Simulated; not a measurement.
# ScH2, r2SCAN: a self-consistent calculation at fixed positions

Program: an electronic-structure code (development build), plane waves with its own PAW datasets. The cell matches entry 9009038 of the Crystallography Open Database, at 1.010 times its volume per atom.

## Input

Lengths are in Å, energies in eV and positions fractional. Keys for the starting density, mixing and convergence are left out.

```yaml
crystal:
  lattice:
    - [0.0, 2.399118, 2.399118]
    - [2.399118, 0.0, 2.399118]
    - [2.399118, 2.399118, 0.0]
  atoms:
    - { symbol: Sc, position: [0.0, 0.0, 0.0] }
    - { symbol: H, position: [0.25, 0.25, 0.25] }
    - { symbol: H, position: [0.75, 0.75, 0.75] }
kpoints:
  mp_grid: { grid: [6, 6, 6], shift: [0.0, 0.0, 0.0] }
magnetization:
  spin_polarized: false
scf:
  occupations: { method: fermi_dirac }
  lower_state_search: "off"
hamiltonian:
  pseudopotentials: { kind: paw }
  xc: r2scan
basis:
  ecutwfc: 500
```

## Result

- Free energy: -2174.7527 eV per cell, -724.9176 eV per atom (its zero depends on the PAW datasets)
- Energy extrapolated to zero smearing: -2174.7419 eV per cell
- Valence electrons: 13
- k-points at the start of the run: 16
- Spin: not polarised

Electrons near each atom are the smooth valence density's integral over a sphere (radii in Å: Sc 1.40, H 0.66). The spheres may overlap, only waves up to 11 Å⁻¹ are summed, and the values aren't ionic charges.

| Atom | Electrons |
|---|---|
| Sc 1 | 9.60 |
| H 2 | 0.72 |
| H 3 | 0.72 |

Long-wave Fourier components of the smooth valence density, as its integral over the cell times exp(-iG·r), in electrons:

| h k l | d, Å | Re | Im |
|---|---|---|---|
| 0 0 1 | 2.770 | 5.83 | 0.00 |
| 0 1 0 | 2.770 | 5.83 | 0.00 |
| 1 0 0 | 2.770 | 5.83 | 0.00 |
| 1 1 1 | 2.770 | 5.83 | 0.00 |
| 0 1 1 | 2.399 | 3.87 | 0.00 |
| 1 0 1 | 2.399 | 3.87 | 0.00 |
| 1 1 0 | 2.399 | 3.87 | 0.00 |
| 0 1 -1 | 1.696 | 3.88 | 0.00 |
| 1 0 -1 | 1.696 | 3.88 | 0.00 |
| 1 1 2 | 1.696 | 3.88 | 0.00 |
| 1 2 1 | 1.696 | 3.88 | 0.00 |
| 1 -1 0 | 1.696 | 3.88 | 0.00 |
| 2 1 1 | 1.696 | 3.88 | 0.00 |
| 0 1 2 | 1.447 | 2.18 | 0.00 |

This state isn't known to be the ground state.
